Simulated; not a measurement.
# Au2Se12Ca, r2SCAN: a self-consistent calculation at fixed positions

Program: an electronic-structure code (development build), plane waves with its own PAW datasets. The cell is a known structure type with other elements put in, then strained and with its atoms displaced. It was generated, and needn't be a real material.

## Input

Lengths are in Å, energies in eV and positions fractional. Keys for the starting density, mixing and convergence are left out.

```yaml
crystal:
  lattice:
    - [6.236412, 0.040167, -0.005223]
    - [0.040167, 6.15975, 0.040702]
    - [-0.00877, 0.068347, 10.510685]
  atoms:
    - { symbol: Au, position: [0.00623, 0.488914, 0.278722] }
    - { symbol: Au, position: [0.488327, 0.007618, 0.720471] }
    - { symbol: Se, position: [0.27575, 0.757109, 0.293909] }
    - { symbol: Se, position: [0.743024, 0.725112, 0.709323] }
    - { symbol: Se, position: [0.750631, 0.22825, 0.280707] }
    - { symbol: Se, position: [0.234245, 0.259426, 0.716279] }
    - { symbol: Se, position: [0.992053, 0.503137, 0.040455] }
    - { symbol: Se, position: [0.502617, 0.003512, 0.944706] }
    - { symbol: Se, position: [0.985751, 0.505398, 0.495268] }
    - { symbol: Se, position: [0.507645, 0.993069, 0.490258] }
    - { symbol: Ca, position: [0.975568, 0.01248, 0.006348] }
    - { symbol: Se, position: [0.271677, 0.233002, 0.275833] }
    - { symbol: Se, position: [0.251684, 0.754462, 0.722155] }
    - { symbol: Se, position: [0.71755, 0.814589, 0.276261] }
    - { symbol: Se, position: [0.769783, 0.267504, 0.728887] }
kpoints:
  mp_grid: { grid: [3, 3, 2], shift: [0.0, 0.0, 0.5] }
magnetization:
  spin_polarized: false
scf:
  occupations: { method: fermi_dirac }
  lower_state_search: "off"
hamiltonian:
  pseudopotentials: { kind: paw }
  xc: r2scan
basis:
  ecutwfc: 500
```

## Result

- Free energy: -93877.2279 eV per cell, -6258.4819 eV per atom (its zero depends on the PAW datasets)
- Energy extrapolated to zero smearing: -93877.0164 eV per cell
- Valence electrons: 240
- k-points at the start of the run: 9
- Spin: not polarised

Electrons near each atom are the smooth valence density's integral over a sphere (radii in Å: Au 1.40, Se 1.40, Ca 1.40). The spheres may overlap, only waves up to 11 Å⁻¹ are summed, and the values aren't ionic charges.

| Atom | Electrons |
|---|---|
| Au 1 | 18.54 |
| Au 2 | 18.83 |
| Se 3 | 14.90 |
| Se 4 | 14.91 |
| Se 5 | 15.08 |
| Se 6 | 15.10 |
| Se 7 | 14.94 |
| Se 8 | 15.03 |
| Se 9 | 14.99 |
| Se 10 | 14.86 |
| Ca 11 | 8.24 |
| Se 12 | 15.00 |
| Se 13 | 15.19 |
| Se 14 | 14.83 |
| Se 15 | 14.89 |

Long-wave Fourier components of the smooth valence density, as its integral over the cell times exp(-iG·r), in electrons:

| h k l | d, Å | Re | Im |
|---|---|---|---|
| 0 0 1 | 10.510 | -22.6 | -0.33 |
| 1 0 0 | 6.236 | 3.36 | 2.22 |
| 0 1 0 | 6.159 | 13.5 | -2.58 |
| 1 0 -1 | 5.367 | 7.93 | 32.1 |
| 1 0 1 | 5.359 | 10.2 | -28.9 |
| 0 1 1 | 5.345 | 5.27 | 22.0 |
| 0 1 -1 | 5.284 | 7.42 | -29.0 |
| 0 0 2 | 5.255 | -72.9 | 4.38 |
| 1 1 0 | 4.411 | -75.1 | -5.42 |
| 1 -1 0 | 4.354 | -77.2 | 8.30 |
| 1 1 1 | 4.079 | 21.1 | 3.13 |
| 1 1 -1 | 4.055 | 5.06 | 1.92 |
| 1 -1 -1 | 4.037 | 2.89 | -1.61 |
| 0 1 2 | 4.024 | 1.14 | 13.6 |

This state isn't known to be the ground state.
